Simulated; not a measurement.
# O4Na4Cu4, PBE: a self-consistent calculation at fixed positions

Program: an electronic-structure code (development build), plane waves with its own PAW datasets. The cell is strained, with displaced atoms. It was generated, and needn't be a real material.

## Input

Lengths are in Å, energies in eV and positions fractional. Keys for the starting density, mixing and convergence are left out.

```yaml
crystal:
  lattice:
    - [-0.040054, 0.120811, 4.544882]
    - [4.83312, -4.492468, 2.119671]
    - [4.671476, 4.29077, -2.195748]
  atoms:
    - { symbol: O, position: [0.747124, 0.186849, 0.182369] }
    - { symbol: O, position: [0.066932, 0.187456, 0.819594] }
    - { symbol: O, position: [0.764058, 0.830807, 0.8344] }
    - { symbol: O, position: [0.430209, 0.821696, 0.175847] }
    - { symbol: Na, position: [0.263808, 0.171334, 0.184194] }
    - { symbol: Na, position: [0.556607, 0.183315, 0.814072] }
    - { symbol: Na, position: [0.259601, 0.812868, 0.830361] }
    - { symbol: Na, position: [0.931807, 0.824348, 0.186342] }
    - { symbol: Cu, position: [0.899644, 0.207292, 0.492809] }
    - { symbol: Cu, position: [0.877331, 0.496484, 0.793126] }
    - { symbol: Cu, position: [0.594272, 0.799596, 0.503306] }
    - { symbol: Cu, position: [0.590922, 0.50096, 0.206239] }
kpoints:
  mp_grid: { grid: [4, 3, 3], shift: [0.5, 0.5, 0.5] }
magnetization:
  spin_polarized: false
scf:
  occupations: { method: fermi_dirac }
  lower_state_search: "off"
hamiltonian:
  pseudopotentials: { kind: paw }
  xc: pbe
basis:
  ecutwfc: 420
```

## Result

- Free energy: -34714.9123 eV per cell, -2892.9094 eV per atom (its zero depends on the PAW datasets)
- Energy extrapolated to zero smearing: -34714.9115 eV per cell
- Valence electrons: 136
- k-points at the start of the run: 18
- Spin: not polarised

Electrons near each atom are the smooth valence density's integral over a sphere (radii in Å: O 0.95, Na 1.40, Cu 1.40). The spheres may overlap, only waves up to 11 Å⁻¹ are summed, and the values aren't ionic charges.

| Atom | Electrons |
|---|---|
| O 1 | 5.56 |
| O 2 | 5.55 |
| O 3 | 5.52 |
| O 4 | 5.55 |
| Na 5 | 8.51 |
| Na 6 | 8.49 |
| Na 7 | 8.53 |
| Na 8 | 8.52 |
| Cu 9 | 18.44 |
| Cu 10 | 18.25 |
| Cu 11 | 18.30 |
| Cu 12 | 18.28 |

Long-wave Fourier components of the smooth valence density, as the integral over the cell of the density times exp(-iG·r), in electrons:

| h k l | d, Å | Re | Im |
|---|---|---|---|
| 0 1 0 | 6.634 | -1.43 | -0.72 |
| 0 0 1 | 6.354 | -1.80 | -0.94 |
| 0 1 1 | 4.748 | -8.91 | 0.16 |
| 0 1 -1 | 4.444 | -8.80 | 2.18 |
| 1 0 0 | 4.131 | -3.27 | 35.9 |
| 1 0 -1 | 4.120 | 1.13 | -35.0 |
| 1 1 0 | 4.072 | 2.06 | -37.4 |
| 1 1 -1 | 3.961 | -1.17 | 36.9 |
| 0 2 0 | 3.317 | -24.7 | 2.18 |
| 0 0 2 | 3.177 | -24.6 | 1.81 |
| 1 -1 -1 | 3.170 | 0.02 | -6.34 |
| 1 -1 0 | 3.126 | 0.03 | 4.62 |
| 1 1 1 | 3.066 | 2.55 | -5.23 |
| 1 2 0 | 3.051 | -3.92 | -2.25 |

This state isn't known to be the ground state.
